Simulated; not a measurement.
# YB2Ru3, PBE +U with spin-orbit coupling: a self-consistent calculation at fixed positions

Program: an electronic-structure code (development build), plane waves with its own PAW datasets. The cell is strained, with displaced atoms. It was generated, and needn't be a real material.

## Input

Lengths are in Å, energies in eV and positions fractional. Keys for the starting density, mixing and convergence are left out.

```yaml
crystal:
  lattice:
    - [5.377311, -0.03931, -0.00071]
    - [-2.722699, 4.831564, 0.0696]
    - [-0.000392, 0.044172, 3.082232]
  atoms:
    - { symbol: "Y", position: [0.022508, 0.072198, 0.032151] }
    - { symbol: B, position: [0.30254, 0.632093, 0.006202] }
    - { symbol: B, position: [0.588719, 0.29434, 0.052484] }
    - { symbol: Ru, position: [0.483334, 0.995059, 0.522544], spin: 2, spin_axis: [0.49421, -0.8233, -0.27917] }
    - { symbol: Ru, position: [0.468842, 0.557816, 0.522438], spin: 2, spin_axis: [0.49421, -0.8233, -0.27917] }
    - { symbol: Ru, position: [0.971791, 0.517281, 0.500264], spin: 2, spin_axis: [0.49421, -0.8233, -0.27917] }
kpoints:
  mp_grid: { grid: [4, 4, 6], shift: [0.5, 0.5, 0.0] }
magnetization:
  noncollinear: true
  spin_orbit: true
scf:
  occupations: { method: fermi_dirac }
hamiltonian:
  pseudopotentials: { kind: paw_fr }
  xc: pbe
  hubbard:
    projectors: all-electron-ortho-atomic
    sites: [{ species: Ru, l: d, u: 4.37, j: 0.87 }]
basis:
  ecutwfc: 420
```

## Result

- Free energy: -21792.9692 eV per cell, -3632.1615 eV per atom (its zero depends on the PAW datasets)
- Energy extrapolated to zero smearing: -21792.9225 eV per cell
- Valence electrons: 65
- k-points at the start of the run: 96
- Spin: spinor wavefunctions
- Total spin moment of the cell: about (0.2, -0.7, -0.2) μB

Electrons near each atom are the smooth valence density's integral over a sphere (radii in Å: Y 1.40, B 1.15, Ru 1.40). The spheres may overlap, only waves up to 11 Å⁻¹ are summed, and the values aren't ionic charges. The spin moments are the program's own, under a smooth weight round each atom that overlaps its neighbours', so an atom can show some of a neighbour's spin and they needn't add up to the total.

| Atom | Electrons | Spin moment (x, y, z), μB |
|---|---|---|
| Y 1 | 9.00 | 0.01, 0.01, 0.02 |
| B 2 | 3.57 | -0.01, -0.02, -0.03 |
| B 3 | 2.93 | 0.00, 0.00, 0.00 |
| Ru 4 | 15.66 | 0.02, -0.10, -0.07 |
| Ru 5 | 15.94 | -0.08, -0.12, -0.16 |
| Ru 6 | 15.41 | 0.22, -0.45, 0.01 |

Eigenvalues of the Hubbard occupation matrices (spin and orbital together):

- Ru 4 4d: 0.62 0.64 0.67 0.71 0.71 0.74 0.75 0.80 0.85 0.88
- Ru 5 4d: 0.58 0.66 0.70 0.72 0.73 0.75 0.76 0.80 0.82 0.84
- Ru 6 4d: 0.21 0.62 0.69 0.72 0.75 0.77 0.79 0.84 0.87 0.94

Long-wave Fourier components of the smooth valence density, as the integral over the cell of the density times exp(-iG·r), in electrons:

| h k l | d, Å | Re | Im |
|---|---|---|---|
| 0 1 0 | 4.810 | -7.09 | 2.47 |
| 1 -1 0 | 4.723 | -8.55 | 4.53 |
| 1 0 0 | 4.665 | -7.67 | -3.64 |
| 0 0 1 | 3.081 | -21.5 | 1.19 |
| 1 -2 0 | 2.772 | -0.42 | -1.25 |
| 1 1 0 | 2.737 | -3.18 | -4.61 |
| 2 -1 0 | 2.688 | 0.84 | -6.68 |
| 0 1 1 | 2.629 | 9.61 | -6.85 |
| 1 -1 -1 | 2.597 | 13.1 | 0.77 |
| 1 0 1 | 2.588 | 11.6 | -2.95 |
| 1 -1 1 | 2.564 | 11.8 | -1.02 |
| 0 1 -1 | 2.561 | 11.6 | -5.41 |
| 1 0 -1 | 2.555 | 10.6 | 2.76 |
| 0 2 0 | 2.405 | 22.3 | -9.77 |

This state isn't known to be the ground state.
